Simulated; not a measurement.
# Zn2Y, r2SCAN: a self-consistent calculation at fixed positions

Program: an electronic-structure code (development build), plane waves with its own PAW datasets. The cell is a known structure type with other elements put in, then strained and with its atoms displaced. It was generated, and needn't be a real material.

## Input

Lengths are in Å, energies in eV and positions fractional. Keys for the starting density, mixing and convergence are left out.

```yaml
crystal:
  lattice:
    - [4.332561, -0.005156, 0.032018]
    - [-2.170746, 3.748916, 0.003772]
    - [0.022961, 0.01638, 3.185097]
  atoms:
    - { symbol: Zn, position: [0.331979, 0.665329, 0.426299] }
    - { symbol: Zn, position: [0.647248, 0.337081, 0.545323] }
    - { symbol: "Y", position: [0.008716, 0.992604, 0.045848] }
kpoints:
  mp_grid: { grid: [5, 5, 6], shift: [0.5, 0.0, 0.0] }
magnetization:
  spin_polarized: false
scf:
  occupations: { method: fermi_dirac }
  lower_state_search: "off"
hamiltonian:
  pseudopotentials: { kind: paw }
  xc: r2scan
basis:
  ecutwfc: 500
```

## Result

- Free energy: -10511.7512 eV per cell, -3503.9171 eV per atom (its zero depends on the PAW datasets)
- Energy extrapolated to zero smearing: -10511.7180 eV per cell
- Valence electrons: 35
- k-points at the start of the run: 76
- Spin: not polarised

Electrons near each atom are the smooth valence density's integral over a sphere (radii in Å: Zn 1.40, Y 1.40). The spheres may overlap, only waves up to 11 Å⁻¹ are summed, and the values aren't ionic charges.

| Atom | Electrons |
|---|---|
| Zn 1 | 11.65 |
| Zn 2 | 11.63 |
| Y 3 | 9.02 |

Long-wave Fourier components of the smooth valence density, as its integral over the cell times exp(-iG·r), in electrons:

| h k l | d, Å | Re | Im |
|---|---|---|---|
| 1 -1 0 | 3.755 | -1.67 | -1.28 |
| 1 0 0 | 3.746 | -3.79 | -1.06 |
| 0 1 0 | 3.746 | -3.15 | 0.39 |
| 0 0 1 | 3.185 | -10.9 | -3.07 |
| 1 0 1 | 2.448 | 6.78 | -0.86 |
| 0 1 1 | 2.439 | 15.6 | 0.01 |
| 1 -1 1 | 2.438 | 14.4 | 0.28 |
| 1 -1 -1 | 2.420 | 4.99 | 0.74 |
| 0 1 -1 | 2.414 | 6.12 | 1.05 |
| 1 0 -1 | 2.405 | 15.8 | 0.62 |
| 2 -1 0 | 2.166 | 16.5 | 1.32 |
| 1 -2 0 | 2.166 | 16.6 | 0.59 |
| 1 1 0 | 2.161 | 16.7 | 0.74 |
| 2 -2 0 | 1.877 | -4.86 | -1.57 |

This state isn't known to be the ground state.
